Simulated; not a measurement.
# Rh3Pa, r2SCAN with spin-orbit coupling: a self-consistent calculation at fixed positions

Program: an electronic-structure code (development build), plane waves with its own PAW datasets. The cell is strained, with displaced atoms. It was generated, and needn't be a real material.

## Input

Lengths are in Å, energies in eV and positions fractional. Keys for the starting density, mixing and convergence are left out.

```yaml
crystal:
  lattice:
    - [3.876601, -0.015795, -0.107035]
    - [-0.015795, 3.950739, 0.026633]
    - [-0.107035, 0.026633, 4.075943]
  atoms:
    - { symbol: Rh, position: [0.985023, 0.489631, 0.514439] }
    - { symbol: Rh, position: [0.488726, 0.989434, 0.497427] }
    - { symbol: Rh, position: [0.475701, 0.505481, 0.973924] }
    - { symbol: Pa, position: [0.005987, 0.004492, 0.00157] }
kpoints:
  mp_grid: { grid: [5, 5, 5], shift: [0.0, 0.0, 0.5] }
magnetization:
  noncollinear: true
  spin_orbit: true
scf:
  occupations: { method: fermi_dirac }
hamiltonian:
  pseudopotentials: { kind: paw_fr }
  xc: r2scan
basis:
  ecutwfc: 500
```

## Result

- Free energy: -32855.8057 eV per cell, -8213.9514 eV per atom (its zero depends on the PAW datasets)
- Energy extrapolated to zero smearing: -32855.7513 eV per cell
- Valence electrons: 64
- k-points at the start of the run: 63
- Spin: spinor wavefunctions, with every site's spin moment under 0.01 μB

Electrons near each atom are the smooth valence density's integral over a sphere (radii in Å: Rh 1.40, Pa 1.40). The spheres may overlap, only waves up to 11 Å⁻¹ are summed, and the values aren't ionic charges.

| Atom | Electrons |
|---|---|
| Rh 1 | 16.59 |
| Rh 2 | 16.60 |
| Rh 3 | 16.65 |
| Pa 4 | 10.04 |

Long-wave Fourier components of the smooth valence density, as its integral over the cell times exp(-iG·r), in electrons:

| h k l | d, Å | Re | Im |
|---|---|---|---|
| 0 0 1 | 4.071 | -6.00 | 3.05 |
| 0 1 0 | 3.950 | -5.90 | 0.25 |
| 1 0 0 | 3.872 | -5.80 | -1.93 |
| 1 0 -1 | 2.884 | -5.89 | -1.39 |
| 0 1 1 | 2.854 | -5.94 | -2.59 |
| 0 1 -1 | 2.817 | -5.95 | 2.99 |
| 1 -1 0 | 2.776 | -6.19 | 1.49 |
| 1 1 0 | 2.755 | -5.87 | -2.04 |
| 1 0 1 | 2.733 | -5.56 | -2.43 |
| 1 -1 -1 | 2.346 | 27.5 | 1.09 |
| 1 1 -1 | 2.313 | 26.7 | 2.50 |
| 1 1 1 | 2.251 | 25.6 | 3.77 |
| 1 -1 1 | 2.244 | 25.4 | 2.34 |
| 0 0 2 | 2.036 | 21.7 | 1.17 |

This state isn't known to be the ground state.
